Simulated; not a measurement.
# SiCs2F6, r2SCAN: a self-consistent calculation at fixed positions

Program: an electronic-structure code (development build), plane waves with its own PAW datasets. The cell is strained, with displaced atoms. It was generated, and needn't be a real material.

## Input

Lengths are in Å, energies in eV and positions fractional. Keys for the starting density, mixing and convergence are left out.

```yaml
crystal:
  lattice:
    - [0.027969, 4.422095, 4.360951]
    - [4.588646, -0.046172, 4.435092]
    - [4.59607, 4.50366, -0.053596]
  atoms:
    - { symbol: Si, position: [0.008871, 0.993294, 0.001333] }
    - { symbol: Cs, position: [0.243706, 0.253799, 0.241033] }
    - { symbol: Cs, position: [0.757766, 0.756225, 0.743767] }
    - { symbol: F, position: [0.79059, 0.200316, 0.223007] }
    - { symbol: F, position: [0.205744, 0.806135, 0.201326] }
    - { symbol: F, position: [0.200929, 0.795825, 0.788668] }
    - { symbol: F, position: [0.781053, 0.221144, 0.790466] }
    - { symbol: F, position: [0.208738, 0.201459, 0.795834] }
    - { symbol: F, position: [0.781433, 0.806114, 0.214871] }
kpoints:
  mp_grid: { grid: [4, 4, 4], shift: [0.0, 0.0, 0.0] }
magnetization:
  spin_polarized: false
scf:
  occupations: { method: tetrahedron }
  lower_state_search: "off"
hamiltonian:
  pseudopotentials: { kind: paw }
  xc: r2scan
basis:
  ecutwfc: 500
```

## Result

- Free energy: -16880.9372 eV per cell, -1875.6597 eV per atom (its zero depends on the PAW datasets)
- Valence electrons: 64
- k-points at the start of the run: 36
- Spin: not polarised

Electrons near each atom are the smooth valence density's integral over a sphere (radii in Å: Si 1.40, Cs 1.40, F 0.96). The spheres may overlap, only waves up to 11 Å⁻¹ are summed, and the values aren't ionic charges.

| Atom | Electrons |
|---|---|
| Si 1 | 4.72 |
| Cs 2 | 6.69 |
| Cs 3 | 6.69 |
| F 4 | 6.71 |
| F 5 | 6.76 |
| F 6 | 6.72 |
| F 7 | 6.70 |
| F 8 | 6.74 |
| F 9 | 6.73 |

Long-wave Fourier components of the smooth valence density, as the integral over the cell of the density times exp(-iG·r), in electrons:

| h k l | d, Å | Re | Im |
|---|---|---|---|
| 0 0 1 | 5.246 | 11.9 | -0.13 |
| 0 1 0 | 5.235 | 13.8 | -0.34 |
| 1 1 1 | 5.161 | 11.5 | -0.20 |
| 1 0 0 | 5.119 | 12.3 | 0.29 |
| 0 1 1 | 4.578 | 5.40 | -1.34 |
| 1 0 1 | 4.484 | 5.65 | -1.48 |
| 1 1 0 | 4.423 | 6.00 | 0.21 |
| 1 1 2 | 3.216 | -1.13 | -0.03 |
| 0 1 -1 | 3.195 | -0.17 | 1.06 |
| 1 -1 0 | 3.191 | -0.46 | -0.69 |
| 1 2 1 | 3.189 | -0.07 | -0.98 |
| 1 0 -1 | 3.174 | -1.14 | -1.49 |
| 2 1 1 | 3.105 | -1.16 | 0.02 |
| 0 1 2 | 2.756 | -1.53 | 0.16 |

This state isn't known to be the ground state.
